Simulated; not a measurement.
# RuCl3OH, PBE: a self-consistent calculation at fixed positions

Program: an electronic-structure code (development build), plane waves with its own PAW datasets. The system is an isolated atom, molecule or cluster in a periodic box.

## Input

Lengths are in Å, energies in eV and positions fractional. Keys for the starting density, mixing and convergence are left out.

```yaml
crystal:
  lattice:
    - [11.98151, 0.0, 0.0]
    - [0.0, 11.748384, 0.0]
    - [0.0, 0.0, 11.624566]
  atoms:
    - { symbol: Ru, position: [0.540484391, 0.488512318, 0.535204315], spin: 2 }
    - { symbol: Cl, position: [0.472787118, 0.44768071, 0.348347705] }
    - { symbol: Cl, position: [0.626942635, 0.655323579, 0.527195355] }
    - { symbol: Cl, position: [0.662029993, 0.344676421, 0.585633474] }
    - { symbol: O, position: [0.41812127, 0.486043151, 0.651652295] }
    - { symbol: H, position: [0.337970007, 0.4802942, 0.608766616] }
kpoints:
  mp_grid: { grid: [1, 1, 1], shift: [0.0, 0.0, 0.0] }
magnetization:
  spin_polarized: true
scf:
  occupations: { method: fermi_dirac, width: 0.0165 }
hamiltonian:
  pseudopotentials: { kind: paw }
  xc: pbe
basis:
  ecutwfc: 420
```

## Result

- Free energy: -9699.8737 eV per cell, -1616.6456 eV per atom (its zero depends on the PAW datasets)
- Energy extrapolated to zero smearing: -9699.8737 eV per cell
- Valence electrons: 44
- k-points at the start of the run: 1
- Spin: collinear, with every site's spin moment under 0.01 μB

Electrons near each atom are the smooth valence density's integral over a sphere (radii in Å: Ru 1.40, Cl 1.28, O 0.95, H 0.66). The spheres may overlap, only waves up to 11 Å⁻¹ are summed, and the values aren't ionic charges.

| Atom | Electrons |
|---|---|
| Ru 1 | 15.00 |
| Cl 2 | 6.10 |
| Cl 3 | 6.18 |
| Cl 4 | 6.13 |
| O 5 | 5.61 |
| H 6 | 0.79 |

Long-wave Fourier components of the smooth valence density, as its integral over the cell times exp(-iG·r), in electrons:

| h k l | d, Å | Re | Im |
|---|---|---|---|
| 1 0 0 | 11.982 | -35.3 | 9.59 |
| 0 1 0 | 11.748 | -35.9 | -3.93 |
| 0 0 1 | 11.625 | -35.2 | 7.81 |
| 1 1 0 | 8.389 | 30.4 | -2.09 |
| 1 -1 0 | 8.389 | 29.7 | -7.44 |
| 1 0 1 | 8.343 | 25.6 | -14.9 |
| 1 0 -1 | 8.343 | 30.6 | -5.13 |
| 0 1 1 | 8.263 | 29.1 | -3.98 |
| 0 1 -1 | 8.263 | 27.5 | 7.91 |
| 1 1 1 | 6.802 | -22.7 | 10.1 |
| 1 1 -1 | 6.802 | -24.7 | -1.13 |
| 1 -1 1 | 6.802 | -23.1 | 9.22 |
| 1 -1 -1 | 6.802 | -24.3 | 4.63 |
| 2 0 0 | 5.991 | 17.4 | -10.2 |

This state isn't known to be the ground state.
